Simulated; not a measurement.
# Ta2K4S8Ag2, r2SCAN: a self-consistent calculation at fixed positions

Program: an electronic-structure code (development build), plane waves with its own PAW datasets. The cell is strained, with displaced atoms. It was generated, and needn't be a real material.

## Input

Lengths are in Å, energies in eV and positions fractional. Keys for the starting density, mixing and convergence are left out.

```yaml
crystal:
  lattice:
    - [-5.786432, 0.005734, -0.008935]
    - [2.910279, 0.011564, 11.10515]
    - [2.886834, 6.463624, 0.012878]
  atoms:
    - { symbol: Ta, position: [0.366872, 0.7505, 0.734896] }
    - { symbol: Ta, position: [0.639569, 0.253826, 0.252593] }
    - { symbol: K, position: [0.551086, 0.108859, 0.761654] }
    - { symbol: K, position: [0.18625, 0.378901, 0.754245] }
    - { symbol: K, position: [0.429658, 0.894361, 0.22864] }
    - { symbol: K, position: [0.796948, 0.620462, 0.239841] }
    - { symbol: S, position: [0.237594, 0.129541, 0.029799] }
    - { symbol: S, position: [0.880743, 0.127399, 0.442677] }
    - { symbol: S, position: [0.578507, 0.378107, 0.467443] }
    - { symbol: S, position: [0.810729, 0.367061, 0.051516] }
    - { symbol: S, position: [0.751129, 0.869008, 0.955896] }
    - { symbol: S, position: [0.123932, 0.87262, 0.544998] }
    - { symbol: S, position: [0.469648, 0.628198, 0.556161] }
    - { symbol: S, position: [0.206847, 0.638627, 0.94807] }
    - { symbol: Ag, position: [0.859209, 0.763664, 0.73768] }
    - { symbol: Ag, position: [0.111033, 0.237444, 0.238587] }
kpoints:
  mp_grid: { grid: [4, 2, 3], shift: [0.0, 0.5, 0.5] }
magnetization:
  spin_polarized: false
scf:
  occupations: { method: fermi_dirac }
  lower_state_search: "off"
hamiltonian:
  pseudopotentials: { kind: paw }
  xc: r2scan
basis:
  ecutwfc: 500
```

## Result

- Free energy: -48531.2306 eV per cell, -3033.2019 eV per atom (its zero depends on the PAW datasets)
- Energy extrapolated to zero smearing: -48531.2306 eV per cell
- Valence electrons: 148
- k-points at the start of the run: 12
- Spin: not polarised

Electrons near each atom are the smooth valence density's integral over a sphere (radii in Å: Ta 1.40, K 1.40, S 1.32, Ag 1.40). The spheres may overlap, only waves up to 11 Å⁻¹ are summed, and the values aren't ionic charges.

| Atom | Electrons |
|---|---|
| Ta 1 | 11.69 |
| Ta 2 | 11.56 |
| K 3 | 7.83 |
| K 4 | 7.82 |
| K 5 | 7.83 |
| K 6 | 7.82 |
| S 7 | 5.41 |
| S 8 | 5.52 |
| S 9 | 5.34 |
| S 10 | 5.54 |
| S 11 | 5.48 |
| S 12 | 5.55 |
| S 13 | 5.48 |
| S 14 | 5.48 |
| Ag 15 | 18.33 |
| Ag 16 | 18.26 |

Long-wave Fourier components of the smooth valence density, as the integral over the cell of the density times exp(-iG·r), in electrons:

| h k l | d, Å | Re | Im |
|---|---|---|---|
| 0 1 0 | 11.101 | 3.87 | 0.18 |
| 0 0 1 | 6.466 | 1.11 | 0.84 |
| 0 1 1 | 5.594 | -41.4 | -2.86 |
| 0 1 -1 | 5.581 | 44.0 | -2.79 |
| 0 2 0 | 5.550 | -51.6 | 0.76 |
| 1 -1 0 | 5.144 | 4.66 | 1.90 |
| 1 0 0 | 5.140 | 2.92 | 2.92 |
| 1 -1 -1 | 5.139 | -2.56 | -0.47 |
| 1 0 -1 | 5.130 | 1.48 | 0.79 |
| 1 -2 -1 | 4.305 | -14.3 | -2.14 |
| 1 -2 0 | 4.305 | -12.2 | -3.03 |
| 1 1 0 | 4.298 | -10.1 | -5.16 |
| 1 1 -1 | 4.289 | 12.9 | 2.45 |
| 0 2 1 | 4.217 | -4.54 | -1.07 |

This state isn't known to be the ground state.
